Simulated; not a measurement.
# CdTe, a composed functional: a self-consistent calculation at fixed positions

Program: an electronic-structure code (development build), plane waves with its own PAW datasets. The cell is a known structure type with other elements put in, then strained and with its atoms displaced. It was generated, and needn't be a real material.

## Input

Lengths are in Å, energies in eV and positions fractional. Keys for the starting density, mixing and convergence are left out.

```yaml
crystal:
  lattice:
    - [-0.000462, 3.285404, 3.281355]
    - [3.290438, -0.001443, 3.282337]
    - [3.290544, 3.286492, -0.00155]
  atoms:
    - { symbol: Cd, position: [0.006426, 0.988687, 0.011729] }
    - { symbol: Te, position: [0.49065, 0.488774, 0.492969] }
kpoints:
  mp_grid: { grid: [3, 3, 3], shift: [0, 0, 0] }
magnetization:
  spin_polarized: false
scf:
  occupations: { method: fermi_dirac }
hamiltonian:
  pseudopotentials: { kind: paw }
  xc: { preset: r2scan0, exx: 0.12 }
basis:
  ecutwfc: 500
```

## Result

The hybrid ran on the mesh above. Its free energy and density were then corrected to a 5×5×5 mesh, by adding the change that an r2SCAN run showed between the two meshes.

- Free energy: -15263.2706 eV per cell, -7631.6353 eV per atom (its zero depends on the PAW datasets)
- Valence electrons: 36
- k-points at the start of the run: 14
- Spin: not polarised

Electrons near each atom are the smooth valence density's integral over a sphere (radii in Å: Cd 1.40, Te 1.40). The spheres may overlap, only waves up to 11 Å⁻¹ are summed, and the values aren't ionic charges.

| Atom | Electrons |
|---|---|
| Cd 1 | 18.39 |
| Te 2 | 14.03 |

Long-wave Fourier components of the smooth valence density, as its integral over the cell times exp(-iG·r), in electrons:

| h k l | d, Å | Re | Im |
|---|---|---|---|
| 0 0 1 | 3.796 | 3.99 | -1.64 |
| 0 1 0 | 3.796 | 4.01 | 0.29 |
| 1 0 0 | 3.795 | 4.03 | -1.29 |
| 1 1 1 | 3.794 | 4.18 | -2.63 |
| 0 1 1 | 3.291 | 24.2 | 1.11 |
| 1 0 1 | 3.287 | 24.1 | -0.59 |
| 1 1 0 | 3.283 | 24.2 | 1.73 |
| 1 -1 0 | 2.326 | 18.1 | -1.31 |
| 1 1 2 | 2.325 | 17.9 | 0.25 |
| 1 0 -1 | 2.324 | 18.1 | 0.47 |
| 1 2 1 | 2.324 | 17.9 | 2.03 |
| 0 1 -1 | 2.324 | 18.0 | 1.78 |
| 2 1 1 | 2.322 | 17.9 | 0.72 |
| 0 1 2 | 1.984 | 3.43 | -1.63 |

This state isn't known to be the ground state.
